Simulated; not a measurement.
# GeP, PBE: a self-consistent calculation at fixed positions

Program: an electronic-structure code (development build), plane waves with its own PAW datasets. The cell is a known structure type with other elements put in, at an estimated volume. It was generated, and needn't be a real material.

## Input

Lengths are in Å, energies in eV and positions fractional. Keys for the starting density, mixing and convergence are left out.

```yaml
crystal:
  lattice:
    - [0.0, 2.64419, 2.64419]
    - [2.64419, 0.0, 2.64419]
    - [2.64419, 2.64419, 0.0]
  atoms:
    - { symbol: Ge, position: [0.0, 0.0, 0.0] }
    - { symbol: P, position: [0.5, 0.5, 0.5] }
kpoints:
  mp_grid: { grid: [6, 6, 6], shift: [0.0, 0.0, 0.0] }
magnetization:
  spin_polarized: false
scf:
  occupations: { method: fermi_dirac }
  lower_state_search: "off"
hamiltonian:
  pseudopotentials: { kind: paw }
  xc: pbe
basis:
  ecutwfc: 420
```

## Result

- Free energy: -5050.4604 eV per cell, -2525.2302 eV per atom (its zero depends on the PAW datasets)
- Energy extrapolated to zero smearing: -5050.4468 eV per cell
- Valence electrons: 19
- k-points at the start of the run: 16
- Spin: not polarised

Electrons near each atom are the smooth valence density's integral over a sphere (radii in Å: Ge 1.40, P 1.39). The spheres may overlap, only waves up to 11 Å⁻¹ are summed, and the values aren't ionic charges.

| Atom | Electrons |
|---|---|
| Ge 1 | 12.87 |
| P 2 | 4.44 |

Long-wave Fourier components of the smooth valence density, as the integral over the cell of the density times exp(-iG·r), in electrons:

| h k l | d, Å | Re | Im |
|---|---|---|---|
| 0 1 0 | 3.053 | 7.88 | 0.00 |
| 1 0 0 | 3.053 | 7.88 | 0.00 |
| 1 1 1 | 3.053 | 7.88 | 0.00 |
| 0 0 1 | 3.053 | 7.88 | 0.00 |
| 0 1 1 | 2.644 | 10.2 | 0.00 |
| 1 0 1 | 2.644 | 10.2 | 0.00 |
| 1 1 0 | 2.644 | 10.2 | 0.00 |
| 1 -1 0 | 1.870 | 7.01 | 0.00 |
| 1 2 1 | 1.870 | 7.01 | 0.00 |
| 2 1 1 | 1.870 | 7.01 | 0.00 |
| 0 1 -1 | 1.870 | 7.01 | 0.00 |
| 1 0 -1 | 1.870 | 7.01 | 0.00 |
| 1 1 2 | 1.870 | 7.01 | 0.00 |
| 0 2 1 | 1.595 | 6.12 | 0.00 |

This state isn't known to be the ground state.
